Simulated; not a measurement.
# F6MnRb2Na, r2SCANh: a self-consistent calculation at fixed positions

Program: an electronic-structure code (development build), plane waves with its own PAW datasets. The cell is strained, with displaced atoms. It was generated, and needn't be a real material.

## Input

Lengths are in Å, energies in eV and positions fractional. Keys for the starting density, mixing and convergence are left out.

```yaml
crystal:
  lattice:
    - [0.037614, 5.906949, -0.031303]
    - [6.068124, 0.037614, -0.086562]
    - [3.116236, 2.995197, -4.415136]
  atoms:
    - { symbol: F, position: [0.229503, 0.223289, 0.552452] }
    - { symbol: F, position: [0.768118, 0.774793, 0.466273] }
    - { symbol: Mn, position: [0.997981, 0.99879, 0.997188] }
    - { symbol: Rb, position: [0.759114, 0.241195, 0.515329] }
    - { symbol: Rb, position: [0.223156, 0.73872, 0.515124] }
    - { symbol: F, position: [0.214434, 0.222927, 0.998456] }
    - { symbol: F, position: [0.208918, 0.776841, 0.017215] }
    - { symbol: F, position: [0.777557, 0.773171, 0.001576] }
    - { symbol: F, position: [0.797195, 0.244502, 0.977022] }
    - { symbol: Na, position: [0.516059, 0.489926, 0.000479] }
kpoints:
  mp_grid: { grid: [2, 2, 3], shift: [0, 0, 0] }
magnetization:
  spin_polarized: false
scf:
  occupations: { method: fermi_dirac }
hamiltonian:
  pseudopotentials: { kind: paw }
  xc: r2scanh
basis:
  ecutwfc: 500
```

## Result

The hybrid ran on the mesh above. Its free energy and density were then corrected to a 4×4×4 mesh, by adding the change that an r2SCAN run showed between the two meshes.

- Free energy: -16815.0623 eV per cell, -1681.5062 eV per atom (its zero depends on the PAW datasets)
- Valence electrons: 84
- k-points at the start of the run: 8
- Spin: not polarised

Electrons near each atom are the smooth valence density's integral over a sphere (radii in Å: F 0.96, Mn 1.40, Rb 1.40, Na 1.40). The spheres may overlap, only waves up to 11 Å⁻¹ are summed, and the values aren't ionic charges.

| Atom | Electrons |
|---|---|
| F 1 | 6.75 |
| F 2 | 6.73 |
| Mn 3 | 15.50 |
| Rb 4 | 7.46 |
| Rb 5 | 7.47 |
| F 6 | 6.76 |
| F 7 | 6.77 |
| F 8 | 6.76 |
| F 9 | 6.77 |
| Na 10 | 8.31 |

Long-wave Fourier components of the smooth valence density, as the integral over the cell of the density times exp(-iG·r), in electrons:

| h k l | d, Å | Re | Im |
|---|---|---|---|
| 0 1 1 | 5.046 | 11.5 | -0.39 |
| 0 1 0 | 4.912 | 10.2 | -0.45 |
| 1 0 1 | 4.912 | 9.96 | 1.19 |
| 1 0 0 | 4.865 | 14.0 | 1.04 |
| 0 0 1 | 4.355 | 20.7 | 2.30 |
| 1 1 1 | 4.258 | 21.2 | -2.00 |
| 1 -1 0 | 4.206 | 21.2 | -1.46 |
| 1 1 2 | 3.087 | 15.4 | -0.15 |
| 1 -1 -1 | 3.044 | 15.9 | -1.28 |
| 0 2 1 | 3.033 | 15.4 | 1.87 |
| 1 -1 1 | 3.006 | 14.8 | -1.70 |
| 1 1 0 | 3.003 | 15.0 | -0.55 |
| 2 0 1 | 2.953 | 15.5 | -1.59 |
| 0 1 2 | 2.648 | 4.60 | 0.39 |

This state isn't known to be the ground state. Spin polarisation was switched off, and a magnetic state may lie much lower.
